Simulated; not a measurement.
# S4Ag2Hg, PBE0: a self-consistent calculation at fixed positions

Program: an electronic-structure code (development build), plane waves with its own PAW datasets. The cell is a known structure type with other elements put in, at an estimated volume. It was generated, and needn't be a real material.

## Input

Lengths are in Å, energies in eV and positions fractional. Keys for the starting density, mixing and convergence are left out.

```yaml
crystal:
  lattice:
    - [0.0, 5.388514, 0.0]
    - [5.388514, 0.0, 0.0]
    - [2.694257, 2.694257, -5.414607]
  atoms:
    - { symbol: S, position: [0.4, 0.4, 0.74] }
    - { symbol: S, position: [0.6, 0.14, 0.26] }
    - { symbol: S, position: [0.86, 0.86, 0.74] }
    - { symbol: S, position: [0.14, 0.6, 0.26] }
    - { symbol: Ag, position: [0.75, 0.25, 0.5] }
    - { symbol: Ag, position: [0.25, 0.75, 0.5] }
    - { symbol: Hg, position: [0.0, 0.0, 0.0] }
kpoints:
  mp_grid: { grid: [2, 2, 2], shift: [0, 0, 0] }
magnetization:
  spin_polarized: false
scf:
  occupations: { method: fermi_dirac }
hamiltonian:
  pseudopotentials: { kind: paw }
  xc: pbe0
basis:
  ecutwfc: 420
```

## Result

The hybrid ran on the mesh above. Its free energy and density were then corrected to a 4×4×4 mesh, by adding the change that a PBE run showed between the two meshes.

- Free energy: -32606.9423 eV per cell, -4658.1346 eV per atom (its zero depends on the PAW datasets)
- Valence electrons: 82
- k-points at the start of the run: 4
- Spin: not polarised

Electrons near each atom are the smooth valence density's integral over a sphere (radii in Å: S 1.32, Ag 1.40, Hg 1.40). The spheres may overlap, only waves up to 11 Å⁻¹ are summed, and the values aren't ionic charges.

| Atom | Electrons |
|---|---|
| S 1 | 5.34 |
| S 2 | 5.34 |
| S 3 | 5.34 |
| S 4 | 5.34 |
| Ag 5 | 18.44 |
| Ag 6 | 18.44 |
| Hg 7 | 18.67 |

Long-wave Fourier components of the smooth valence density, as its integral over the cell times exp(-iG·r), in electrons:

| h k l | d, Å | Re | Im |
|---|---|---|---|
| 0 0 1 | 5.415 | -17.1 | 0.00 |
| 0 1 0 | 4.824 | 14.8 | 0.00 |
| 0 1 1 | 4.824 | 14.8 | 0.00 |
| 1 0 0 | 4.824 | 14.8 | 0.00 |
| 1 0 1 | 4.824 | 14.8 | 0.00 |
| 1 1 1 | 3.810 | -14.0 | 0.00 |
| 1 -1 0 | 3.810 | -14.0 | 0.00 |
| 1 1 0 | 3.116 | 38.7 | 10.8 |
| 1 -1 1 | 3.116 | 38.7 | 10.8 |
| 1 -1 -1 | 3.116 | 38.7 | -10.8 |
| 1 1 2 | 3.116 | 38.7 | -10.8 |
| 0 1 2 | 2.999 | 13.4 | 0.00 |
| 0 1 -1 | 2.999 | 13.4 | 0.00 |
| 1 0 2 | 2.999 | 13.4 | 0.00 |

This state isn't known to be the ground state.
